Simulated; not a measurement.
# Al4H16Na4, a composed functional: a self-consistent calculation at fixed positions

Program: an electronic-structure code (development build), plane waves with its own PAW datasets. The cell is a crystal's, with a point defect. It was generated, and needn't be a real material. It carries a charge of -1 e.

## Input

Lengths are in Å, energies in eV and positions fractional. Keys for the starting density, mixing and convergence are left out.

```yaml
crystal:
  lattice:
    - [-2.493782, 2.424609, 5.431459]
    - [5.15531, -0.038081, 0.09278]
    - [2.41762, 7.618092, -5.620974]
  atoms:
    - { symbol: Al, position: [0.061103, 0.6247, 0.802592] }
    - { symbol: Al, position: [0.56626, 0.62986, 0.31606] }
    - { symbol: H, position: [0.431664, 0.363663, 0.686013] }
    - { symbol: Al, position: [0.935104, 0.368978, 0.186784] }
    - { symbol: H, position: [0.369603, 0.313235, 0.283832] }
    - { symbol: H, position: [0.887203, 0.301268, 0.776809] }
    - { symbol: H, position: [0.187273, 0.432365, 0.602462] }
    - { symbol: H, position: [0.713079, 0.428941, 0.115789] }
    - { symbol: H, position: [0.023802, 0.781426, 0.919722] }
    - { symbol: H, position: [0.517333, 0.780239, 0.412644] }
    - { symbol: H, position: [0.423691, 0.150833, 0.849245] }
    - { symbol: H, position: [0.923423, 0.144595, 0.368225] }
    - { symbol: H, position: [0.123342, 0.673242, 0.234863] }
    - { symbol: H, position: [0.60965, 0.67581, 0.717875] }
    - { symbol: H, position: [0.294695, 0.562724, 0.878878] }
    - { symbol: H, position: [0.813041, 0.528664, 0.39206] }
    - { symbol: H, position: [0.472265, 0.221536, 0.579127] }
    - { symbol: H, position: [0.987604, 0.2275, 0.072522] }
    - { symbol: H, position: [0.060415, 0.855599, 0.648276] }
    - { symbol: Al, position: [0.555421, 0.820201, 0.15008] }
    - { symbol: Na, position: [0.290652, 0.100117, 0.075034] }
    - { symbol: Na, position: [0.811047, 0.126644, 0.561709] }
    - { symbol: Na, position: [0.185816, 0.886548, 0.430769] }
    - { symbol: Na, position: [0.686488, 0.884219, 0.927996] }
kpoints:
  mp_grid: { grid: [3, 4, 2], shift: [0.5, 0.0, 0.5] }
magnetization:
  spin_polarized: false
scf:
  occupations: { method: fermi_dirac, width: 0.0172 }
  lower_state_search: "off"
hamiltonian:
  pseudopotentials: { kind: paw }
  xc:
    exchange: { pbe: { weight: 1.0, kappa: 0.717, mu: 0.1602 } }
    correlation: pbesol
total_charge: -1
basis:
  ecutwfc: 420
```

## Result

- Free energy: -8278.0397 eV per cell, -344.9183 eV per atom (its zero depends on the PAW datasets)
- Energy extrapolated to zero smearing: -8278.0356 eV per cell
- Valence electrons: 65
- k-points at the start of the run: 12
- Spin: not polarised

Electrons near each atom are the smooth valence density's integral over a sphere (radii in Å: Al 1.40, H 0.66, Na 1.40). The spheres may overlap, only waves up to 11 Å⁻¹ are summed, and the values aren't ionic charges.

| Atom | Electrons |
|---|---|
| Al 1 | 2.42 |
| Al 2 | 2.95 |
| H 3 | 0.41 |
| Al 4 | 2.46 |
| H 5 | 0.66 |
| H 6 | 0.68 |
| H 7 | 0.55 |
| H 8 | 0.71 |
| H 9 | 0.69 |
| H 10 | 0.71 |
| H 11 | 0.53 |
| H 12 | 0.62 |
| H 13 | 0.68 |
| H 14 | 0.55 |
| H 15 | 0.69 |
| H 16 | 0.64 |
| H 17 | 0.55 |
| H 18 | 0.69 |
| H 19 | 0.66 |
| Al 20 | 2.45 |
| Na 21 | 8.36 |
| Na 22 | 8.29 |
| Na 23 | 8.25 |
| Na 24 | 8.35 |

Long-wave Fourier components of the smooth valence density, as the integral over the cell of the density times exp(-iG·r), in electrons:

| h k l | d, Å | Re | Im |
|---|---|---|---|
| 0 0 1 | 9.269 | 0.53 | -2.83 |
| 1 0 0 | 5.832 | 1.19 | 0.20 |
| 1 0 -1 | 5.520 | 0.91 | -1.43 |
| 0 1 0 | 4.735 | 17.5 | 0.92 |
| 0 0 2 | 4.634 | 13.8 | 0.35 |
| 1 -1 -1 | 4.605 | 15.8 | 1.08 |
| 1 0 1 | 4.505 | -16.4 | 0.16 |
| 0 1 1 | 4.477 | 0.64 | 1.04 |
| 1 -1 0 | 4.468 | -0.99 | 0.95 |
| 1 0 -2 | 4.099 | 1.88 | 0.81 |
| 0 1 -1 | 3.997 | 0.45 | 1.54 |
| 1 -1 -2 | 3.849 | 0.40 | 0.21 |
| 1 -1 1 | 3.620 | -2.20 | -0.09 |
| 0 1 2 | 3.570 | -0.16 | -0.75 |

This state isn't known to be the ground state.
